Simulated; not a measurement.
# Li4H4Rh, LDA: a self-consistent calculation at fixed positions

Program: an electronic-structure code (development build), plane waves with its own PAW datasets. The cell is a slab in vacuum. It was generated, and needn't be a real material.

## Input

Lengths are in Å, energies in eV and positions fractional. Keys for the starting density, mixing and convergence are left out.

```yaml
crystal:
  lattice:
    - [4.886526, 0.0, 0.0]
    - [-0.926112, 4.687539, 0.0]
    - [0.0, 0.0, 19.88004312]
  atoms:
    - { symbol: Li, position: [0.234832, 0.435704, 0.44344774] }
    - { symbol: Li, position: [0.531412, 0.010093, 0.50322881] }
    - { symbol: Li, position: [0.057569, 0.101017, 0.57243554] }
    - { symbol: Li, position: [0.792899, 0.530146, 0.53058465] }
    - { symbol: H, position: [0.921841, 0.191556, 0.48111637] }
    - { symbol: H, position: [0.755638, 0.709974, 0.44602919] }
    - { symbol: H, position: [0.433617, 0.343726, 0.54311327] }
    - { symbol: H, position: [0.366353, 0.196256, 0.42756447] }
    - { symbol: Rh, position: [0.059301, 0.97014, 0.44472713] }
kpoints:
  mp_grid: { grid: [4, 4, 1], shift: [0.5, 0.5, 0.0] }
magnetization:
  spin_polarized: false
scf:
  occupations: { method: fermi_dirac }
  lower_state_search: "off"
hamiltonian:
  pseudopotentials: { kind: paw }
  xc: lda
efield:
  axis: 3
  dipole_correction: true
basis:
  ecutwfc: 420
```

## Result

- Free energy: -7146.6918 eV per cell, -794.0769 eV per atom (its zero depends on the PAW datasets)
- Energy extrapolated to zero smearing: -7146.6419 eV per cell
- Valence electrons: 33
- k-points at the start of the run: 8
- Spin: not polarised

Electrons near each atom are the smooth valence density's integral over a sphere (radii in Å: Li 1.40, H 0.66, Rh 1.40). The spheres may overlap, only waves up to 11 Å⁻¹ are summed, and the values aren't ionic charges.

| Atom | Electrons |
|---|---|
| Li 1 | 3.26 |
| Li 2 | 2.83 |
| Li 3 | 2.57 |
| Li 4 | 2.74 |
| H 5 | 0.74 |
| H 6 | 0.63 |
| H 7 | 0.59 |
| H 8 | 0.71 |
| Rh 9 | 16.51 |

Long-wave Fourier components of the smooth valence density, as its integral over the cell times exp(-iG·r), in electrons:

| h k l | d, Å | Re | Im |
|---|---|---|---|
| 0 0 1 | 19.880 | -30.8 | -5.52 |
| 0 0 2 | 9.940 | 25.0 | 10.1 |
| 0 0 3 | 6.627 | -16.7 | -12.9 |
| 0 0 4 | 4.970 | 7.92 | 13.6 |
| 1 0 0 | 4.794 | 13.0 | -5.30 |
| 0 1 0 | 4.688 | 13.4 | -1.04 |
| 1 0 1 | 4.660 | -14.4 | 1.14 |
| 1 0 -1 | 4.660 | -9.62 | 8.38 |
| 0 1 1 | 4.562 | -11.4 | -2.87 |
| 0 1 -1 | 4.562 | -13.5 | 4.71 |
| 1 0 2 | 4.318 | 13.5 | 3.42 |
| 1 0 -2 | 4.318 | 4.84 | -9.93 |
| 0 1 2 | 4.240 | 7.91 | 6.36 |
| 0 1 -2 | 4.240 | 11.7 | -7.56 |

This state isn't known to be the ground state.
